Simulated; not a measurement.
# Ti12O24, PBE +U: a self-consistent calculation at fixed positions

Program: an electronic-structure code (development build), plane waves with its own PAW datasets. The cell is a crystal's, with a point defect. It was generated, and needn't be a real material.

## Input

Lengths are in Å, energies in eV and positions fractional. Keys for the starting density, mixing and convergence are left out.

```yaml
crystal:
  lattice:
    - [4.5799126, 4.5799126, 0.0]
    - [-4.5799126, 4.5799126, 0.0]
    - [0.0, 0.0, 8.86213089]
  atoms:
    - { symbol: Ti, position: [0.0, 0.0, 0.0], spin: 1.0 }
    - { symbol: Ti, position: [0.0, 0.0, 0.333333333] }
    - { symbol: Ti, position: [0.0, 0.0, 0.666666667] }
    - { symbol: Ti, position: [0.5, 0.5, 0.0] }
    - { symbol: Ti, position: [0.5, 0.5, 0.333333333] }
    - { symbol: Ti, position: [0.5, 0.5, 0.666666667] }
    - { symbol: Ti, position: [0.5, 0.0, 0.166666667] }
    - { symbol: Ti, position: [0.5, 0.0, 0.5] }
    - { symbol: Ti, position: [0.5, 0.0, 0.833333333] }
    - { symbol: Ti, position: [0.0, 0.5, 0.166666667] }
    - { symbol: Ti, position: [0.0, 0.5, 0.5] }
    - { symbol: Ti, position: [0.0, 0.5, 0.833333333] }
    - { symbol: O, position: [0.317992622, 0.0, 0.0] }
    - { symbol: O, position: [0.304, 0.0, 0.333333333] }
    - { symbol: O, position: [0.304, 0.0, 0.666666667] }
    - { symbol: O, position: [0.804, 0.5, 0.0] }
    - { symbol: O, position: [0.804, 0.5, 0.333333333] }
    - { symbol: O, position: [0.804, 0.5, 0.666666667] }
    - { symbol: O, position: [0.682007378, 0.0, 0.0] }
    - { symbol: O, position: [0.696, 0.0, 0.333333333] }
    - { symbol: O, position: [0.696, 0.0, 0.666666667] }
    - { symbol: O, position: [0.196, 0.5, 0.0] }
    - { symbol: O, position: [0.196, 0.5, 0.333333333] }
    - { symbol: O, position: [0.196, 0.5, 0.666666667] }
    - { symbol: O, position: [0.5, 0.696, 0.166666667] }
    - { symbol: O, position: [0.5, 0.696, 0.5] }
    - { symbol: O, position: [0.5, 0.696, 0.833333333] }
    - { symbol: O, position: [0.0, 0.205120634, 0.174422308] }
    - { symbol: O, position: [0.0, 0.196, 0.5] }
    - { symbol: O, position: [0.0, 0.205120634, 0.825577692] }
    - { symbol: O, position: [0.5, 0.304, 0.166666667] }
    - { symbol: O, position: [0.5, 0.304, 0.5] }
    - { symbol: O, position: [0.5, 0.304, 0.833333333] }
    - { symbol: O, position: [0.0, 0.794879366, 0.174422308] }
    - { symbol: O, position: [0.0, 0.804, 0.5] }
    - { symbol: O, position: [0.0, 0.794879366, 0.825577692] }
kpoints:
  mp_grid: { grid: [3, 3, 2], shift: [0.5, 0.5, 0.0] }
magnetization:
  spin_polarized: true
scf:
  occupations: { method: fermi_dirac, width: 0.0544 }
hamiltonian:
  pseudopotentials: { kind: paw }
  xc: pbe
  hubbard:
    projectors: all-electron-ortho-atomic
    sites: [{ species: Ti, l: d, u_eff: 5.48 }]
basis:
  ecutwfc: 420
total_charge: -1
```

## Result

- Free energy: -43598.3102 eV per cell, -1211.0642 eV per atom (its zero depends on the PAW datasets)
- Energy extrapolated to zero smearing: -43598.3102 eV per cell
- Valence electrons: 289
- k-points at the start of the run: 8
- Spin: collinear

Electrons near each atom are the smooth valence density's integral over a sphere (radii in Å: Ti 1.40, O 0.95). The spheres may overlap, only waves up to 11 Å⁻¹ are summed, and the values aren't ionic charges. The spin moments are the program's own, from other spheres that don't overlap.

| Atom | Electrons | Spin moment, μB |
|---|---|---|
| Ti 1 | 11.40 | 0.71 |
| Ti 2 | 11.94 | 0.01 |
| Ti 3 | 11.94 | 0.01 |
| Ti 4 | 11.89 | 0.00 |
| Ti 5 | 11.90 | 0.00 |
| Ti 6 | 11.90 | 0.00 |
| Ti 7 | 12.09 | 0.00 |
| Ti 8 | 11.90 | 0.00 |
| Ti 9 | 12.09 | 0.00 |
| Ti 10 | 12.08 | 0.01 |
| Ti 11 | 11.89 | 0.00 |
| Ti 12 | 12.08 | 0.01 |
| O 13 | 5.86 | -0.01 |
| O 14 | 5.84 | 0.00 |
| O 15 | 5.84 | 0.00 |
| O 16 | 5.84 | 0.00 |
| O 17 | 5.84 | 0.00 |
| O 18 | 5.84 | 0.00 |
| O 19 | 5.86 | -0.01 |
| O 20 | 5.84 | 0.00 |
| O 21 | 5.84 | 0.00 |
| O 22 | 5.84 | 0.00 |
| O 23 | 5.84 | 0.00 |
| O 24 | 5.84 | 0.00 |
| O 25 | 5.83 | 0.00 |
| O 26 | 5.84 | 0.00 |
| O 27 | 5.83 | 0.00 |
| O 28 | 5.83 | 0.00 |
| O 29 | 5.84 | 0.00 |
| O 30 | 5.83 | 0.00 |
| O 31 | 5.83 | 0.00 |
| O 32 | 5.84 | 0.00 |
| O 33 | 5.83 | 0.00 |
| O 34 | 5.83 | 0.00 |
| O 35 | 5.84 | 0.00 |
| O 36 | 5.83 | 0.00 |

Long-wave Fourier components of the smooth valence density, as its integral over the cell times exp(-iG·r), in electrons:

| h k l | d, Å | Re | Im |
|---|---|---|---|
| 0 0 1 | 8.862 | -0.93 | 0.00 |
| 0 1 0 | 6.477 | -1.17 | 0.00 |
| 1 0 0 | 6.477 | -0.73 | 0.00 |
| 0 1 1 | 5.229 | -0.79 | 0.00 |
| 0 1 -1 | 5.229 | -0.79 | 0.00 |
| 1 0 1 | 5.229 | -1.74 | 0.00 |
| 1 0 -1 | 5.229 | -1.74 | 0.00 |
| 1 1 0 | 4.580 | -1.97 | 0.00 |
| 1 -1 0 | 4.580 | -1.97 | 0.00 |
| 0 0 2 | 4.431 | -1.72 | 0.00 |
| 1 1 1 | 4.069 | -1.58 | 0.00 |
| 1 1 -1 | 4.069 | -1.58 | 0.00 |
| 1 -1 1 | 4.069 | -1.58 | 0.00 |
| 1 -1 -1 | 4.069 | -1.58 | 0.00 |

This state isn't known to be the ground state.
